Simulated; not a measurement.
# Co2B2Y, a composed functional: a self-consistent calculation at fixed positions

Program: an electronic-structure code (development build), plane waves with its own PAW datasets. The cell matches entry 1511008 of the Crystallography Open Database, at 1.027 times its volume per atom.

## Input

Lengths are in Å, energies in eV and positions fractional. Keys for the starting density, mixing and convergence are left out.

```yaml
crystal:
  lattice:
    - [0.0, 3.595111, 0.0]
    - [3.595111, 0.0, 0.0]
    - [1.797555, 1.797555, -4.707042]
  atoms:
    - { symbol: Co, position: [0.75, 0.25, 0.5] }
    - { symbol: Co, position: [0.25, 0.75, 0.5] }
    - { symbol: B, position: [0.378, 0.378, 0.244] }
    - { symbol: B, position: [0.622, 0.622, 0.756] }
    - { symbol: "Y", position: [0.0, 0.0, 0.0] }
kpoints:
  mp_grid: { grid: [3, 3, 2], shift: [0, 0, 0] }
magnetization:
  spin_polarized: false
scf:
  occupations: { method: gaussian, width: 0.0126 }
hamiltonian:
  pseudopotentials: { kind: paw }
  xc:
    exchange: pbe
    correlation: pbe
    exx: { coeff: 0.462, omega: 0.32 }
basis:
  ecutwfc: 420
```

## Result

The hybrid ran on the mesh above. Its free energy and density were then corrected to a 5×5×4 mesh, by adding the change that a PBE run showed between the two meshes.

- Free energy: -14410.0331 eV per cell, -2882.0066 eV per atom (its zero depends on the PAW datasets)
- Valence electrons: 51
- k-points at the start of the run: 8
- Spin: not polarised

Electrons near each atom are the smooth valence density's integral over a sphere (radii in Å: Co 1.39, B 1.15, Y 1.40). The spheres may overlap, only waves up to 11 Å⁻¹ are summed, and the values aren't ionic charges.

| Atom | Electrons |
|---|---|
| Co 1 | 17.22 |
| Co 2 | 17.22 |
| B 3 | 2.74 |
| B 4 | 2.74 |
| Y 5 | 8.87 |

Long-wave Fourier components of the smooth valence density, as its integral over the cell times exp(-iG·r), in electrons:

| h k l | d, Å | Re | Im |
|---|---|---|---|
| 0 0 1 | 4.707 | -22.1 | 0.00 |
| 0 1 0 | 3.358 | 3.62 | 0.00 |
| 0 1 1 | 3.358 | 3.63 | 0.00 |
| 1 0 0 | 3.358 | 3.62 | 0.00 |
| 1 0 1 | 3.358 | 3.63 | 0.00 |
| 1 -1 0 | 2.542 | -16.8 | 0.00 |
| 1 1 1 | 2.542 | -16.8 | 0.00 |
| 0 1 2 | 2.364 | 4.84 | 0.00 |
| 0 1 -1 | 2.364 | 4.82 | 0.00 |
| 1 0 2 | 2.364 | 4.84 | 0.00 |
| 1 0 -1 | 2.364 | 4.82 | 0.00 |
| 0 0 2 | 2.353 | 23.7 | 0.00 |
| 1 1 0 | 2.237 | 24.6 | 0.00 |
| 1 -1 1 | 2.237 | 24.5 | 0.00 |

A later search on this cell and these settings reached a state 33 meV per atom lower, so the state above isn't the ground state.
